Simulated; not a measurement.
# Na7Te2Ni2, LDA: a self-consistent calculation at fixed positions

Program: an electronic-structure code (development build), plane waves with its own PAW datasets. The cell is a known structure type with other elements put in, at an estimated volume. It was generated, and needn't be a real material.

## Input

Lengths are in Å, energies in eV and positions fractional. Keys for the starting density, mixing and convergence are left out.

```yaml
crystal:
  lattice:
    - [0.0, 3.748197, 0.0]
    - [7.493561, -1.874098, 4.608699]
    - [7.493561, 1.874098, -4.608699]
  atoms:
    - { symbol: Na, position: [0.3195, 0.8195, 0.1805] }
    - { symbol: Na, position: [0.94043, 0.12545, 0.24459] }
    - { symbol: Na, position: [0.94043, 0.75541, 0.87455] }
    - { symbol: Na, position: [0.58675, 0.73215, 0.55865] }
    - { symbol: Na, position: [0.58675, 0.44135, 0.26785] }
    - { symbol: Na, position: [0.73555, 0.10356, 0.63246] }
    - { symbol: Na, position: [0.73555, 0.36754, 0.89644] }
    - { symbol: Te, position: [0.0836, 0.0836, 0.9164] }
    - { symbol: Te, position: [0.9824, 0.4824, 0.5176] }
    - { symbol: Ni, position: [0.2472, 0.985, 0.4906] }
    - { symbol: Ni, position: [0.2472, 0.5094, 0.015] }
kpoints:
  mp_grid: { grid: [5, 3, 3], shift: [0.0, 0.0, 0.0] }
magnetization:
  spin_polarized: false
scf:
  occupations: { method: fermi_dirac, width: 0.0136 }
  lower_state_search: "off"
hamiltonian:
  pseudopotentials: { kind: paw }
  xc: lda
basis:
  ecutwfc: 420
```

## Result

- Free energy: -35466.7272 eV per cell, -3224.2479 eV per atom (its zero depends on the PAW datasets)
- Energy extrapolated to zero smearing: -35466.7212 eV per cell
- Valence electrons: 131
- k-points at the start of the run: 16
- Spin: not polarised

Electrons near each atom are the smooth valence density's integral over a sphere (radii in Å: Na 1.40, Te 1.40, Ni 1.38). The spheres may overlap, only waves up to 11 Å⁻¹ are summed, and the values aren't ionic charges.

| Atom | Electrons |
|---|---|
| Na 1 | 8.27 |
| Na 2 | 8.41 |
| Na 3 | 8.41 |
| Na 4 | 8.36 |
| Na 5 | 8.36 |
| Na 6 | 8.40 |
| Na 7 | 8.40 |
| Te 8 | 14.14 |
| Te 9 | 14.14 |
| Ni 10 | 17.32 |
| Ni 11 | 17.32 |

Long-wave Fourier components of the smooth valence density, as its integral over the cell times exp(-iG·r), in electrons:

| h k l | d, Å | Re | Im |
|---|---|---|---|
| 0 0 1 | 7.851 | 0.04 | 2.28 |
| 0 1 0 | 7.851 | 0.04 | -2.28 |
| 0 1 1 | 7.494 | -13.7 | 0.00 |
| 0 1 -1 | 4.609 | -15.1 | -9.34 |
| 0 1 2 | 4.392 | -0.68 | 8.36 |
| 0 2 1 | 4.392 | -0.68 | -8.36 |
| 0 0 2 | 3.926 | 34.7 | 4.12 |
| 0 2 0 | 3.926 | 34.7 | -4.12 |
| 0 2 2 | 3.747 | 30.6 | 0.00 |
| 1 0 1 | 3.636 | -4.68 | 0.00 |
| 1 -1 0 | 3.636 | -4.68 | 0.00 |
| 1 0 0 | 3.472 | 17.1 | -13.2 |
| 1 -1 1 | 3.472 | 17.1 | 13.2 |
| 1 1 1 | 3.150 | 9.35 | 11.2 |

This state isn't known to be the ground state.
